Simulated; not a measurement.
# Ta3Se2, BLYP: a self-consistent calculation at fixed positions

Program: an electronic-structure code (development build), plane waves with its own PAW datasets. The cell is a crystal's, with a point defect. It was generated, and needn't be a real material.

## Input

Lengths are in Å, energies in eV and positions fractional. Keys for the starting density, mixing and convergence are left out.

```yaml
crystal:
  lattice:
    - [3.3963, -0.018295, 0.026838]
    - [-0.018295, 3.444911, -0.013873]
    - [0.078183, -0.040416, 9.948165]
  atoms:
    - { symbol: Ta, position: [0.758311, 0.745784, 0.244127] }
    - { symbol: Se, position: [0.227658, 0.251668, 0.359101] }
    - { symbol: Se, position: [0.747781, 0.751789, 0.629352] }
    - { symbol: Ta, position: [0.234988, 0.242732, 0.079611] }
    - { symbol: Ta, position: [0.767875, 0.740825, 0.922848] }
kpoints:
  mp_grid: { grid: [5, 5, 2], shift: [0.0, 0.0, 0.0] }
magnetization:
  spin_polarized: false
scf:
  occupations: { method: fermi_dirac }
  lower_state_search: "off"
hamiltonian:
  pseudopotentials: { kind: paw }
  xc: blyp
basis:
  ecutwfc: 420
```

## Result

- Free energy: -40828.8626 eV per cell, -8165.7725 eV per atom (its zero depends on the PAW datasets)
- Energy extrapolated to zero smearing: -40828.8118 eV per cell
- Valence electrons: 71
- k-points at the start of the run: 26
- Spin: not polarised

Electrons near each atom are the smooth valence density's integral over a sphere (radii in Å: Ta 1.40, Se 1.40). The spheres may overlap, only waves up to 11 Å⁻¹ are summed, and the values aren't ionic charges.

| Atom | Electrons |
|---|---|
| Ta 1 | 11.27 |
| Se 2 | 15.25 |
| Se 3 | 14.68 |
| Ta 4 | 11.34 |
| Ta 5 | 10.99 |

Long-wave Fourier components of the smooth valence density, as its integral over the cell times exp(-iG·r), in electrons:

| h k l | d, Å | Re | Im |
|---|---|---|---|
| 0 0 1 | 9.947 | 1.50 | -12.9 |
| 0 0 2 | 4.973 | -2.24 | -1.52 |
| 0 1 0 | 3.445 | -0.27 | 7.42 |
| 1 0 0 | 3.396 | 3.46 | 7.43 |
| 0 0 3 | 3.316 | 19.7 | 9.16 |
| 0 1 -1 | 3.263 | 16.6 | -0.35 |
| 0 1 1 | 3.247 | -16.7 | -0.27 |
| 1 0 1 | 3.229 | -16.0 | -2.11 |
| 1 0 -1 | 3.198 | 16.8 | 1.34 |
| 0 1 -2 | 2.842 | -11.0 | -3.68 |
| 1 0 2 | 2.825 | 11.2 | -2.78 |
| 0 1 2 | 2.821 | 11.3 | -5.08 |
| 1 0 -2 | 2.784 | -10.9 | -5.88 |
| 0 0 4 | 2.487 | -16.8 | -1.63 |

This state isn't known to be the ground state.
